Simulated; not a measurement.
# O, PBE: a self-consistent calculation at fixed positions

Program: an electronic-structure code (development build), plane waves with its own PAW datasets. The system is an isolated atom, molecule or cluster in a periodic box.

## Input

Lengths are in Å, energies in eV and positions fractional. Keys for the starting density, mixing and convergence are left out.

```yaml
crystal:
  lattice:
    - [7.792558, 0.0, 0.0]
    - [0.0, 5.313506, 0.0]
    - [0.0, 0.0, 9.106471]
  atoms:
    - { symbol: O, position: [0.110863, 0.113023, 0.218349] }
kpoints:
  mp_grid: { grid: [1, 1, 1], shift: [0.0, 0.0, 0.0] }
magnetization:
  spin_polarized: false
scf:
  occupations: { method: fermi_dirac }
  lower_state_search: "off"
hamiltonian:
  pseudopotentials: { kind: paw }
  xc: pbe
basis:
  ecutwfc: 420
```

## Result

- Free energy: -560.3266 eV per cell, -560.3266 eV per atom (its zero depends on the PAW datasets)
- Energy extrapolated to zero smearing: -560.1357 eV per cell
- Valence electrons: 6
- k-points at the start of the run: 1
- Spin: not polarised

Electrons near each atom are the smooth valence density's integral over a sphere (radii in Å: O 0.95). The spheres may overlap, only waves up to 11 Å⁻¹ are summed, and the values aren't ionic charges.

| Atom | Electrons |
|---|---|
| O 1 | 5.00 |

Long-wave Fourier components of the smooth valence density, as its integral over the cell times exp(-iG·r), in electrons:

| h k l | d, Å | Re | Im |
|---|---|---|---|
| 0 0 1 | 9.107 | 1.14 | -5.63 |
| 1 0 0 | 7.793 | 4.34 | -3.63 |
| 1 0 1 | 5.921 | -2.59 | -4.77 |
| 1 0 -1 | 5.921 | 4.24 | 3.39 |
| 0 1 0 | 5.314 | 4.02 | -3.46 |
| 0 1 1 | 4.589 | -2.49 | -4.45 |
| 0 1 -1 | 4.589 | 4.02 | 3.13 |
| 0 0 2 | 4.553 | -4.68 | -1.97 |
| 1 1 0 | 4.390 | 0.82 | -4.96 |
| 1 -1 0 | 4.390 | 5.03 | 0.07 |
| 1 1 1 | 3.954 | -4.52 | -1.72 |
| 1 1 -1 | 3.954 | 4.83 | -0.17 |
| 1 -1 1 | 3.954 | 1.02 | -4.72 |
| 1 -1 -1 | 3.954 | 0.89 | 4.75 |

This state isn't known to be the ground state.
